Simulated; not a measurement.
# Br2ORb4N, PBE: a self-consistent calculation at fixed positions

Program: an electronic-structure code (development build), plane waves with its own PAW datasets. The cell is a crystal's, with a point defect. It was generated, and needn't be a real material.

## Input

Lengths are in Å, energies in eV and positions fractional. Keys for the starting density, mixing and convergence are left out.

```yaml
crystal:
  lattice:
    - [0.009007, 5.397087, -0.019206]
    - [5.549322, 0.009007, -0.037051]
    - [2.837865, 2.733475, -8.668932]
  atoms:
    - { symbol: Br, position: [0.331546, 0.392274, 0.305883] }
    - { symbol: Br, position: [0.597579, 0.585571, 0.712661] }
    - { symbol: O, position: [0.968867, 0.986004, 0.983755] }
    - { symbol: Rb, position: [0.200977, 0.163533, 0.668296] }
    - { symbol: Rb, position: [0.840941, 0.79124, 0.292655] }
    - { symbol: Rb, position: [0.48389, 0.943526, 0.993874] }
    - { symbol: Rb, position: [0.962778, 0.456842, 0.02797] }
    - { symbol: "N", position: [0.159516, 0.725411, 0.496575] }
kpoints:
  mp_grid: { grid: [4, 4, 2], shift: [0.0, 0.5, 0.0] }
magnetization:
  spin_polarized: false
scf:
  occupations: { method: fermi_dirac }
  lower_state_search: "off"
hamiltonian:
  pseudopotentials: { kind: paw }
  xc: pbe
basis:
  ecutwfc: 420
```

## Result

- Free energy: -19587.9025 eV per cell, -2448.4878 eV per atom (its zero depends on the PAW datasets)
- Energy extrapolated to zero smearing: -19587.7028 eV per cell
- Valence electrons: 61
- k-points at the start of the run: 16
- Spin: not polarised

Electrons near each atom are the smooth valence density's integral over a sphere (radii in Å: Br 1.40, O 0.95, Rb 1.40, N 1.02). The spheres may overlap, only waves up to 11 Å⁻¹ are summed, and the values aren't ionic charges.

| Atom | Electrons |
|---|---|
| Br 1 | 6.05 |
| Br 2 | 6.01 |
| O 3 | 5.50 |
| Rb 4 | 7.48 |
| Rb 5 | 7.49 |
| Rb 6 | 7.50 |
| Rb 7 | 7.48 |
| N 8 | 4.20 |

Long-wave Fourier components of the smooth valence density, as its integral over the cell times exp(-iG·r), in electrons:

| h k l | d, Å | Re | Im |
|---|---|---|---|
| 0 0 1 | 8.640 | 7.17 | -1.03 |
| 0 1 1 | 5.304 | 11.8 | 0.97 |
| 0 1 0 | 5.263 | 1.25 | 5.69 |
| 1 0 1 | 5.162 | 6.61 | 3.94 |
| 1 0 0 | 5.141 | 6.56 | -4.17 |
| 0 0 2 | 4.320 | 5.19 | -1.43 |
| 0 1 2 | 4.023 | 3.09 | 4.07 |
| 0 1 -1 | 3.970 | 1.71 | -4.06 |
| 1 0 2 | 3.952 | 5.26 | -3.10 |
| 1 0 -1 | 3.925 | -0.45 | 10.7 |
| 1 1 1 | 3.875 | 9.81 | -1.85 |
| 1 -1 0 | 3.863 | 9.58 | -1.19 |
| 1 1 2 | 3.555 | -7.48 | 0.64 |
| 1 -1 -1 | 3.532 | -8.03 | 2.81 |

This state isn't known to be the ground state.
